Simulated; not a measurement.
# Br8MgGa2, a composed functional: a self-consistent calculation at fixed positions

Program: an electronic-structure code (development build), plane waves with its own PAW datasets. The cell is a known structure type with other elements put in, then strained and with its atoms displaced. It was generated, and needn't be a real material.

## Input

Lengths are in Å, energies in eV and positions fractional. Keys for the starting density, mixing and convergence are left out.

```yaml
crystal:
  lattice:
    - [6.63947, 4.229504, -0.016204]
    - [6.507982, -4.02322, 0.024516]
    - [0.578791, 0.045423, -7.442785]
  atoms:
    - { symbol: Br, position: [0.326466, 0.907402, 0.86164] }
    - { symbol: Br, position: [0.093366, 0.66268, 0.155048] }
    - { symbol: Br, position: [0.673888, 0.096986, 0.147101] }
    - { symbol: Br, position: [0.895306, 0.334089, 0.841023] }
    - { symbol: Br, position: [0.393608, 0.378836, 0.700222] }
    - { symbol: Br, position: [0.618503, 0.608945, 0.297345] }
    - { symbol: Mg, position: [0.008092, 0.99388, 0.997714] }
    - { symbol: Br, position: [0.164615, 0.165458, 0.366366] }
    - { symbol: Br, position: [0.831821, 0.831161, 0.635454] }
    - { symbol: Ga, position: [0.200676, 0.209977, 0.671369] }
    - { symbol: Ga, position: [0.793927, 0.793735, 0.334377] }
kpoints:
  mp_grid: { grid: [3, 3, 3], shift: [0.5, 0.0, 0.0] }
magnetization:
  spin_polarized: false
scf:
  occupations: { method: fermi_dirac, width: 0.0107 }
  lower_state_search: "off"
hamiltonian:
  pseudopotentials: { kind: paw }
  xc:
    exchange: { pbe: { weight: 1.0, kappa: 1.119, mu: 0.1717 } }
    correlation: { pbe: { weight: 1.0, beta: 0.0836 } }
total_charge: -2
basis:
  ecutwfc: 420
```

## Result

- Free energy: -31480.0437 eV per cell, -2861.8222 eV per atom (its zero depends on the PAW datasets)
- Energy extrapolated to zero smearing: -31480.0425 eV per cell
- Valence electrons: 94
- k-points at the start of the run: 14
- Spin: not polarised

Electrons near each atom are the smooth valence density's integral over a sphere (radii in Å: Br 1.40, Mg 1.40, Ga 1.40). The spheres may overlap, only waves up to 11 Å⁻¹ are summed, and the values aren't ionic charges.

| Atom | Electrons |
|---|---|
| Br 1 | 6.19 |
| Br 2 | 6.18 |
| Br 3 | 6.17 |
| Br 4 | 6.17 |
| Br 5 | 6.14 |
| Br 6 | 6.13 |
| Mg 7 | 8.99 |
| Br 8 | 6.15 |
| Br 9 | 6.16 |
| Ga 10 | 12.19 |
| Ga 11 | 12.21 |

Long-wave Fourier components of the smooth valence density, as its integral over the cell times exp(-iG·r), in electrons:

| h k l | d, Å | Re | Im |
|---|---|---|---|
| 0 0 1 | 7.443 | -0.16 | 0.23 |
| 1 0 0 | 7.080 | 16.9 | 0.42 |
| 0 1 0 | 6.886 | 15.8 | -0.25 |
| 1 1 0 | 6.552 | -12.9 | -0.34 |
| 1 0 1 | 5.263 | 26.5 | -0.79 |
| 0 1 1 | 5.138 | 28.4 | 0.40 |
| 1 1 1 | 5.116 | 32.0 | -0.21 |
| 1 0 -1 | 5.007 | -14.5 | -1.09 |
| 0 1 -1 | 4.976 | -14.5 | 0.18 |
| 1 1 -1 | 4.741 | 11.3 | -0.39 |
| 1 -1 0 | 4.125 | 30.5 | -1.08 |
| 2 1 0 | 3.910 | -13.8 | -0.74 |
| 1 2 0 | 3.812 | -12.7 | -0.35 |
| 0 0 2 | 3.721 | -14.9 | 0.52 |

This state isn't known to be the ground state.
